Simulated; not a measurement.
# Cs2MoCl6, a composed functional: a self-consistent calculation at fixed positions

Program: an electronic-structure code (development build), plane waves with its own PAW datasets. The cell matches entry 8102884 of the Crystallography Open Database, at 0.963 times its volume per atom.

## Input

Lengths are in Å, energies in eV and positions fractional. Keys for the starting density, mixing and convergence are left out.

```yaml
crystal:
  lattice:
    - [0.0, 5.04255417, 5.04255417]
    - [5.04255417, 0.0, 5.04255417]
    - [5.04255417, 5.04255417, 0.0]
  atoms:
    - { symbol: Cs, position: [0.25, 0.25, 0.25] }
    - { symbol: Cs, position: [0.75, 0.75, 0.75] }
    - { symbol: Mo, position: [0.0, 0.0, 0.0] }
    - { symbol: Cl, position: [0.2306, 0.7694, 0.2306] }
    - { symbol: Cl, position: [0.2306, 0.7694, 0.7694] }
    - { symbol: Cl, position: [0.7694, 0.2306, 0.7694] }
    - { symbol: Cl, position: [0.7694, 0.2306, 0.2306] }
    - { symbol: Cl, position: [0.2306, 0.2306, 0.7694] }
    - { symbol: Cl, position: [0.7694, 0.7694, 0.2306] }
kpoints:
  mp_grid: { grid: [3, 3, 3], shift: [0.0, 0.0, 0.0] }
magnetization:
  spin_polarized: false
scf:
  occupations: { method: fermi_dirac }
  lower_state_search: "off"
hamiltonian:
  pseudopotentials: { kind: paw }
  xc: { exchange: { slater: 0.52, rpw86: 0.48 }, correlation: lyp }
basis:
  ecutwfc: 420
```

## Result

- Free energy: -22412.3049 eV per cell, -2490.2561 eV per atom (its zero depends on the PAW datasets)
- Energy extrapolated to zero smearing: -22412.1497 eV per cell
- Valence electrons: 74
- k-points at the start of the run: 4
- Spin: not polarised

Electrons near each atom are the smooth valence density's integral over a sphere (radii in Å: Cs 1.40, Mo 1.40, Cl 1.28). The spheres may overlap, only waves up to 11 Å⁻¹ are summed, and the values aren't ionic charges.

| Atom | Electrons |
|---|---|
| Cs 1 | 6.66 |
| Cs 2 | 6.66 |
| Mo 3 | 12.84 |
| Cl 4 | 6.24 |
| Cl 5 | 6.24 |
| Cl 6 | 6.24 |
| Cl 7 | 6.24 |
| Cl 8 | 6.24 |
| Cl 9 | 6.24 |

Long-wave Fourier components of the smooth valence density, as its integral over the cell times exp(-iG·r), in electrons:

| h k l | d, Å | Re | Im |
|---|---|---|---|
| 0 0 1 | 5.823 | 15.8 | 0.00 |
| 0 1 0 | 5.823 | 15.8 | 0.00 |
| 1 0 0 | 5.823 | 15.8 | 0.00 |
| 1 1 1 | 5.823 | 15.8 | 0.00 |
| 0 1 1 | 5.043 | 10.6 | 0.00 |
| 1 0 1 | 5.043 | 10.6 | 0.00 |
| 1 1 0 | 5.043 | 10.6 | 0.00 |
| 0 1 -1 | 3.566 | 8.73 | 0.00 |
| 1 0 -1 | 3.566 | 8.73 | 0.00 |
| 1 1 2 | 3.566 | 8.73 | 0.00 |
| 1 2 1 | 3.566 | 8.73 | 0.00 |
| 1 -1 0 | 3.566 | 8.73 | 0.00 |
| 2 1 1 | 3.566 | 8.73 | 0.00 |
| 0 1 2 | 3.041 | 6.86 | 0.00 |

This state isn't known to be the ground state.
